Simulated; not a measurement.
# Cd2Cl4, a composed functional: a self-consistent calculation at fixed positions

Program: an electronic-structure code (development build), plane waves with its own PAW datasets. The cell is a known structure type with other elements put in, at an estimated volume, with no exact symmetry. It was generated, and needn't be a real material.

## Input

Lengths are in Å, energies in eV and positions fractional. Keys for the starting density, mixing and convergence are left out.

```yaml
crystal:
  lattice:
    - [5.97349799, 3.42525203, -0.01695198]
    - [-1.96764183, 3.3845065, -0.00330706]
    - [1.98085197, 1.13002365, 6.02068455]
  atoms:
    - { symbol: Cd, position: [0.980397, 0.963201, 0.016664] }
    - { symbol: Cd, position: [0.509285, 0.531311, 0.995701] }
    - { symbol: Cl, position: [0.243566, 0.511249, 0.739943] }
    - { symbol: Cl, position: [0.731873, 0.021929, 0.815588] }
    - { symbol: Cl, position: [0.230356, 0.939969, 0.255317] }
    - { symbol: Cl, position: [0.700422, 0.500821, 0.279415] }
kpoints:
  mp_grid: { grid: [3, 5, 3], shift: [0.5, 0.5, 0.5] }
magnetization:
  spin_polarized: false
scf:
  occupations: { method: fermi_dirac }
  lower_state_search: "off"
hamiltonian:
  pseudopotentials: { kind: paw }
  xc: { exchange: rpbe, correlation: lyp }
basis:
  ecutwfc: 420
```

## Result

- Free energy: -20863.3608 eV per cell, -3477.2268 eV per atom (its zero depends on the PAW datasets)
- Energy extrapolated to zero smearing: -20863.3608 eV per cell
- Valence electrons: 68
- k-points at the start of the run: 23
- Spin: not polarised

Electrons near each atom are the smooth valence density's integral over a sphere (radii in Å: Cd 1.40, Cl 1.28). The spheres may overlap, only waves up to 11 Å⁻¹ are summed, and the values aren't ionic charges.

| Atom | Electrons |
|---|---|
| Cd 1 | 18.51 |
| Cd 2 | 18.60 |
| Cl 3 | 6.16 |
| Cl 4 | 6.29 |
| Cl 5 | 6.19 |
| Cl 6 | 6.20 |

Long-wave Fourier components of the smooth valence density, as its integral over the cell times exp(-iG·r), in electrons:

| h k l | d, Å | Re | Im |
|---|---|---|---|
| 1 0 0 | 6.445 | -1.66 | 2.88 |
| 0 0 1 | 6.026 | 35.9 | -1.85 |
| 1 0 1 | 5.465 | 0.28 | 3.34 |
| 0 1 0 | 3.915 | -0.50 | 8.05 |
| 1 0 -1 | 3.787 | -0.58 | 5.64 |
| 2 0 1 | 3.379 | 25.8 | 0.38 |
| 1 -1 0 | 3.353 | 27.2 | 0.61 |
| 1 1 0 | 3.339 | 30.6 | 2.03 |
| 0 1 -1 | 3.285 | 0.26 | 7.68 |
| 0 1 1 | 3.280 | 4.19 | 3.78 |
| 2 0 0 | 3.223 | 12.9 | -2.65 |
| 1 0 2 | 3.195 | -3.59 | -0.20 |
| 1 -1 1 | 3.191 | 12.4 | -0.12 |
| 1 1 1 | 3.174 | 12.7 | -0.40 |

This state isn't known to be the ground state.
